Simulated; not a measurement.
# Ir2LiSn8, PBE: a self-consistent calculation at fixed positions

Program: an electronic-structure code (development build), plane waves with its own PAW datasets. The cell is a crystal's, with a point defect. It was generated, and needn't be a real material.

## Input

Lengths are in Å, energies in eV and positions fractional. Keys for the starting density, mixing and convergence are left out.

```yaml
crystal:
  lattice:
    - [0.00157, 6.514311, -0.010772]
    - [6.53042, 0.00157, -0.014811]
    - [3.278743, 3.267212, -5.64243]
  atoms:
    - { symbol: Ir, position: [0.273482, 0.263186, 0.488322] }
    - { symbol: Ir, position: [0.728219, 0.774891, 0.490612] }
    - { symbol: Li, position: [0.506127, 0.50857, 0.002715] }
    - { symbol: Sn, position: [0.742704, 0.533126, 0.258876] }
    - { symbol: Sn, position: [0.538398, 0.061791, 0.245524] }
    - { symbol: Sn, position: [0.035292, 0.278017, 0.225214] }
    - { symbol: Sn, position: [0.233414, 0.743737, 0.255514] }
    - { symbol: Sn, position: [0.809941, 0.316699, 0.712164] }
    - { symbol: Sn, position: [0.990969, 0.805433, 0.702611] }
    - { symbol: Sn, position: [0.456915, 0.962802, 0.748172] }
    - { symbol: Sn, position: [0.308489, 0.434181, 0.75952] }
kpoints:
  mp_grid: { grid: [3, 3, 3], shift: [0.5, 0.0, 0.5] }
magnetization:
  spin_polarized: false
scf:
  occupations: { method: fermi_dirac }
  lower_state_search: "off"
hamiltonian:
  pseudopotentials: { kind: paw }
  xc: pbe
basis:
  ecutwfc: 420
```

## Result

- Free energy: -72270.0035 eV per cell, -6570.0003 eV per atom (its zero depends on the PAW datasets)
- Energy extrapolated to zero smearing: -72269.9445 eV per cell
- Valence electrons: 149
- k-points at the start of the run: 14
- Spin: not polarised

Electrons near each atom are the smooth valence density's integral over a sphere (radii in Å: Ir 1.40, Li 1.40, Sn 1.40). The spheres may overlap, only waves up to 11 Å⁻¹ are summed, and the values aren't ionic charges.

| Atom | Electrons |
|---|---|
| Ir 1 | 16.00 |
| Ir 2 | 15.98 |
| Li 3 | 3.00 |
| Sn 4 | 12.40 |
| Sn 5 | 12.37 |
| Sn 6 | 12.42 |
| Sn 7 | 12.28 |
| Sn 8 | 12.27 |
| Sn 9 | 12.24 |
| Sn 10 | 12.33 |
| Sn 11 | 12.35 |

Long-wave Fourier components of the smooth valence density, as its integral over the cell times exp(-iG·r), in electrons:

| h k l | d, Å | Re | Im |
|---|---|---|---|
| 0 1 1 | 5.660 | -3.78 | -0.28 |
| 1 0 1 | 5.647 | 1.44 | -4.25 |
| 0 1 0 | 5.638 | -4.61 | -3.49 |
| 1 0 0 | 5.630 | -5.39 | -2.09 |
| 0 0 1 | 5.630 | -31.0 | -2.68 |
| 1 1 1 | 4.613 | 4.81 | 1.13 |
| 1 -1 0 | 4.611 | 0.74 | -1.97 |
| 1 1 2 | 3.578 | -17.9 | 1.52 |
| 1 -1 -1 | 3.569 | -19.6 | -3.57 |
| 1 -1 1 | 3.566 | -18.2 | 8.20 |
| 1 1 0 | 3.558 | -23.6 | -1.22 |
| 0 2 1 | 3.265 | -3.67 | -2.04 |
| 0 1 2 | 3.260 | -0.63 | 0.78 |
| 2 0 1 | 3.257 | -3.91 | 3.78 |

This state isn't known to be the ground state.
